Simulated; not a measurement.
# Eu2N2Cl2C, r2SCAN: a self-consistent calculation at fixed positions

Program: an electronic-structure code (development build), plane waves with its own PAW datasets. The cell is a slab in vacuum. It was generated, and needn't be a real material.

## Input

Lengths are in Å, energies in eV and positions fractional. Keys for the starting density, mixing and convergence are left out.

```yaml
crystal:
  lattice:
    - [7.173505, 0.0, 0.0]
    - [0.058953, 4.292644, 0.0]
    - [0.0, 0.0, 18.783189]
  atoms:
    - { symbol: Eu, position: [0.311447, 0.947459, 0.129579], spin: 7.0 }
    - { symbol: Eu, position: [0.751964, 0.44098, 0.061197], spin: 7.0 }
    - { symbol: "N", position: [0.56094, 0.940708, 0.028756] }
    - { symbol: "N", position: [0.504994, 0.440269, 0.165445] }
    - { symbol: Cl, position: [0.898478, 0.946634, 0.155625] }
    - { symbol: Cl, position: [0.159246, 0.438181, 0.035979] }
    - { symbol: C, position: [0.572639, 0.439263, 0.221741] }
kpoints:
  mp_grid: { grid: [3, 4, 1], shift: [0.0, 0.0, 0.0] }
magnetization:
  spin_polarized: true
scf:
  occupations: { method: fermi_dirac }
hamiltonian:
  pseudopotentials: { kind: paw }
  xc: r2scan
basis:
  ecutwfc: 500
```

## Result

- Free energy: -20755.2433 eV per cell, -2965.0348 eV per atom (its zero depends on the PAW datasets)
- Energy extrapolated to zero smearing: -20755.1572 eV per cell
- Valence electrons: 62
- k-points at the start of the run: 7
- Spin: collinear
- Total spin moment of the cell: about 12.0 μB

Electrons near each atom are the smooth valence density's integral over a sphere (radii in Å: Eu 1.40, N 1.02, Cl 1.28, C 1.06). The spheres may overlap, only waves up to 11 Å⁻¹ are summed, and the values aren't ionic charges. The spin moments are the program's own, from other spheres that don't overlap.

| Atom | Electrons | Spin moment, μB |
|---|---|---|
| Eu 1 | 14.68 | 6.62 |
| Eu 2 | 14.65 | 6.54 |
| N 3 | 4.45 | -1.25 |
| N 4 | 5.44 | -0.01 |
| Cl 5 | 6.24 | -0.05 |
| Cl 6 | 6.23 | -0.03 |
| C 7 | 4.45 | 0.00 |

Long-wave Fourier components of the smooth valence density, as its integral over the cell times exp(-iG·r), in electrons:

| h k l | d, Å | Re | Im |
|---|---|---|---|
| 0 0 1 | 18.783 | 45.5 | -34.6 |
| 0 0 2 | 9.392 | 12.5 | -42.7 |
| 1 0 0 | 7.173 | -9.46 | 3.18 |
| 1 0 1 | 6.701 | -5.14 | 10.2 |
| 1 0 -1 | 6.701 | -4.66 | -3.80 |
| 0 0 3 | 6.261 | -8.56 | -27.0 |
| 1 0 2 | 5.700 | 1.65 | 10.6 |
| 1 0 -2 | 5.700 | 3.31 | -0.98 |
| 1 0 3 | 4.717 | 5.35 | 8.30 |
| 1 0 -3 | 4.717 | 2.48 | 8.24 |
| 0 0 4 | 4.696 | -9.57 | -9.41 |
| 0 1 0 | 4.293 | -2.43 | -1.83 |
| 0 1 1 | 4.185 | -2.94 | -3.28 |
| 0 1 -1 | 4.185 | -2.92 | -0.15 |

This state isn't known to be the ground state.
